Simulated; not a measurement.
# SmBrBi2O4, PBE +U: a self-consistent calculation at fixed positions

Program: an electronic-structure code (development build), plane waves with its own PAW datasets. The cell is a known structure type with other elements put in, at an estimated volume. It was generated, and needn't be a real material.

## Input

Lengths are in Å, energies in eV and positions fractional. Keys for the starting density, mixing and convergence are left out.

```yaml
crystal:
  lattice:
    - [3.92551316, 0.0, 0.0]
    - [0.0, 3.92551316, 0.0]
    - [0.0, 0.0, 9.26951462]
  atoms:
    - { symbol: Sm, position: [0.0, 0.0, 0.0], spin: 5.0 }
    - { symbol: Br, position: [0.0, 0.0, 0.5] }
    - { symbol: Bi, position: [0.5, 0.5, 0.7277] }
    - { symbol: Bi, position: [0.5, 0.5, 0.2723] }
    - { symbol: O, position: [0.5, 0.0, 0.85] }
    - { symbol: O, position: [0.0, 0.5, 0.85] }
    - { symbol: O, position: [0.5, 0.0, 0.15] }
    - { symbol: O, position: [0.0, 0.5, 0.15] }
kpoints:
  mp_grid: { grid: [5, 5, 2], shift: [0.0, 0.0, 0.0] }
magnetization:
  spin_polarized: true
scf:
  occupations: { method: fermi_dirac }
hamiltonian:
  pseudopotentials: { kind: paw }
  xc: pbe
  hubbard:
    projectors: all-electron-ortho-atomic
    sites: [{ species: Sm, l: f, u_eff: 2.51 }]
basis:
  ecutwfc: 420
```

## Result

- Free energy: -38094.9118 eV per cell, -4761.8640 eV per atom (its zero depends on the PAW datasets)
- Energy extrapolated to zero smearing: -38094.9116 eV per cell
- Valence electrons: 77
- k-points at the start of the run: 26 (the crystal's symmetry wasn't imposed)
- Spin: collinear
- Total spin moment of the cell: about 5.0 μB

Electrons near each atom are the smooth valence density's integral over a sphere (radii in Å: Sm 1.40, Br 1.40, Bi 1.40, O 0.95). The spheres may overlap, only waves up to 11 Å⁻¹ are summed, and the values aren't ionic charges. The spin moments are the program's own, from other spheres that don't overlap.

| Atom | Electrons | Spin moment, μB |
|---|---|---|
| Sm 1 | 13.70 | 4.92 |
| Br 2 | 6.06 | 0.00 |
| Bi 3 | 12.68 | 0.00 |
| Bi 4 | 12.68 | 0.00 |
| O 5 | 5.68 | -0.02 |
| O 6 | 5.68 | -0.02 |
| O 7 | 5.68 | -0.02 |
| O 8 | 5.68 | -0.02 |

Eigenvalues of the Hubbard occupation matrices (spin up; spin down):

- Sm 1 4f: 0.03 0.09 1.00 1.00 1.00 1.00 1.00; 0.01 0.01 0.01 0.01 0.01 0.01 0.04

Long-wave Fourier components of the smooth valence density, as its integral over the cell times exp(-iG·r), in electrons:

| h k l | d, Å | Re | Im |
|---|---|---|---|
| 0 0 1 | 9.270 | 18.3 | 0.00 |
| 0 0 2 | 4.635 | -11.0 | 0.00 |
| 0 1 0 | 3.925 | -4.63 | 0.00 |
| 1 0 0 | 3.925 | -4.62 | 0.00 |
| 0 1 1 | 3.615 | 9.03 | 0.00 |
| 0 1 -1 | 3.615 | 9.02 | 0.00 |
| 1 0 1 | 3.615 | 9.03 | 0.00 |
| 1 0 -1 | 3.615 | 9.03 | 0.00 |
| 0 0 3 | 3.090 | -5.06 | 0.00 |
| 0 1 2 | 2.995 | 26.5 | 0.00 |
| 0 1 -2 | 2.995 | 26.5 | 0.00 |
| 1 0 2 | 2.995 | 26.5 | 0.00 |
| 1 0 -2 | 2.995 | 26.5 | 0.00 |
| 1 1 0 | 2.776 | 7.63 | 0.00 |

This state isn't known to be the ground state. An open f shell has many self-consistent states, and a run often ends in a higher one.
